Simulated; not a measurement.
# Ni6Mo2, HSE06: a self-consistent calculation at fixed positions

Program: an electronic-structure code (development build), plane waves with its own PAW datasets. The cell is strained, with displaced atoms. It was generated, and needn't be a real material.

## Input

Lengths are in Å, energies in eV and positions fractional. Keys for the starting density, mixing and convergence are left out.

```yaml
crystal:
  lattice:
    - [5.072401, -0.059739, 0.068714]
    - [-0.049877, 4.118513, 0.1108]
    - [0.060355, 0.116565, 4.487195]
  atoms:
    - { symbol: Ni, position: [0.248767, 0.014281, 0.157375] }
    - { symbol: Ni, position: [0.750953, 0.982011, 0.161697] }
    - { symbol: Ni, position: [0.768785, 0.485722, 0.853132] }
    - { symbol: Ni, position: [0.255065, 0.492878, 0.826756] }
    - { symbol: Ni, position: [0.031453, 0.482264, 0.345394] }
    - { symbol: Ni, position: [0.509976, 0.001822, 0.655892] }
    - { symbol: Mo, position: [0.020973, 0.024937, 0.673077] }
    - { symbol: Mo, position: [0.512457, 0.504696, 0.355491] }
kpoints:
  mp_grid: { grid: [2, 3, 3], shift: [0, 0, 0] }
magnetization:
  spin_polarized: false
scf:
  occupations: { method: fermi_dirac }
hamiltonian:
  pseudopotentials: { kind: paw }
  xc: hse06
basis:
  ecutwfc: 420
```

## Result

The hybrid ran on the mesh above. Its free energy and density were then corrected to a 4×5×4 mesh, by adding the change that a PBE run showed between the two meshes.

- Free energy: -44940.7239 eV per cell, -5617.5905 eV per atom (its zero depends on the PAW datasets)
- Valence electrons: 136
- k-points at the start of the run: 10
- Spin: not polarised

Electrons near each atom are the smooth valence density's integral over a sphere (radii in Å: Ni 1.38, Mo 1.40). The spheres may overlap, only waves up to 11 Å⁻¹ are summed, and the values aren't ionic charges.

| Atom | Electrons |
|---|---|
| Ni 1 | 18.14 |
| Ni 2 | 18.13 |
| Ni 3 | 18.11 |
| Ni 4 | 18.24 |
| Ni 5 | 18.25 |
| Ni 6 | 18.22 |
| Mo 7 | 12.89 |
| Mo 8 | 12.82 |

Long-wave Fourier components of the smooth valence density, as the integral over the cell of the density times exp(-iG·r), in electrons:

| h k l | d, Å | Re | Im |
|---|---|---|---|
| 1 0 0 | 5.070 | 1.27 | -2.87 |
| 0 0 1 | 4.481 | 4.79 | 1.06 |
| 0 1 0 | 4.113 | -0.09 | -4.88 |
| 1 0 1 | 3.405 | 2.30 | -5.68 |
| 1 0 -1 | 3.312 | 2.27 | 11.5 |
| 1 -1 0 | 3.234 | -9.94 | 5.08 |
| 1 1 0 | 3.156 | -15.5 | -0.95 |
| 0 1 1 | 3.114 | 3.39 | -10.1 |
| 0 1 -1 | 2.953 | -0.59 | 11.2 |
| 1 1 1 | 2.654 | 6.02 | 0.04 |
| 1 -1 -1 | 2.653 | 6.12 | -0.95 |
| 1 -1 1 | 2.593 | 8.38 | -7.81 |
| 2 0 0 | 2.535 | -13.5 | -5.31 |
| 1 1 -1 | 2.512 | 5.62 | -3.83 |

This state isn't known to be the ground state. Spin polarisation was switched off, and a magnetic state may lie much lower.
